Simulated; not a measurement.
# Ir3Hf, PBEsol: a self-consistent calculation at fixed positions

Program: an electronic-structure code (development build), plane waves with its own PAW datasets. The cell matches entry 1537853 of the Crystallography Open Database, at 1.006 times its volume per atom.

## Input

Lengths are in Å, energies in eV and positions fractional. Keys for the starting density, mixing and convergence are left out.

```yaml
crystal:
  lattice:
    - [3.94314424, 0.0, 0.0]
    - [0.0, 3.94314424, 0.0]
    - [0.0, 0.0, 3.94314424]
  atoms:
    - { symbol: Ir, position: [0.0, 0.5, 0.5], spin: 1, spin_axis: [0.31326, -0.93995, 0.13554] }
    - { symbol: Ir, position: [0.5, 0.0, 0.5], spin: 1, spin_axis: [-0.56077, -0.38068, -0.73527] }
    - { symbol: Ir, position: [0.5, 0.5, 0.0], spin: 1, spin_axis: [-0.96797, -0.14271, -0.20656] }
    - { symbol: Hf, position: [0.0, 0.0, 0.0] }
kpoints:
  mp_grid: { grid: [5, 5, 5], shift: [0.5, 0.5, 0.5] }
magnetization:
  noncollinear: true
  spin_orbit: false
scf:
  occupations: { method: fermi_dirac }
hamiltonian:
  pseudopotentials: { kind: paw }
  xc: pbesol
basis:
  ecutwfc: 420
```

## Result

- Free energy: -50998.2247 eV per cell, -12749.5562 eV per atom (its zero depends on the PAW datasets)
- Energy extrapolated to zero smearing: -50998.1616 eV per cell
- Valence electrons: 77
- k-points at the start of the run: 27
- Spin: spinor wavefunctions, with every site's spin moment under 0.01 μB

Electrons near each atom are the smooth valence density's integral over a sphere (radii in Å: Ir 1.40, Hf 1.40). The spheres may overlap, only waves up to 11 Å⁻¹ are summed, and the values aren't ionic charges.

| Atom | Electrons |
|---|---|
| Ir 1 | 16.14 |
| Ir 2 | 16.14 |
| Ir 3 | 16.14 |
| Hf 4 | 24.35 |

Long-wave Fourier components of the smooth valence density, as its integral over the cell times exp(-iG·r), in electrons:

| h k l | d, Å | Re | Im |
|---|---|---|---|
| 0 0 1 | 3.943 | 7.93 | 0.00 |
| 0 1 0 | 3.943 | 7.93 | 0.00 |
| 1 0 0 | 3.943 | 7.93 | 0.00 |
| 0 1 1 | 2.788 | 7.33 | 0.00 |
| 0 1 -1 | 2.788 | 7.33 | 0.00 |
| 1 0 1 | 2.788 | 7.33 | 0.00 |
| 1 0 -1 | 2.788 | 7.33 | 0.00 |
| 1 1 0 | 2.788 | 7.33 | 0.00 |
| 1 -1 0 | 2.788 | 7.33 | 0.00 |
| 1 1 1 | 2.277 | 34.9 | 0.00 |
| 1 1 -1 | 2.277 | 34.9 | 0.00 |
| 1 -1 1 | 2.277 | 34.9 | 0.00 |
| 1 -1 -1 | 2.277 | 34.9 | 0.00 |
| 0 0 2 | 1.972 | 28.4 | 0.00 |

This state isn't known to be the ground state.
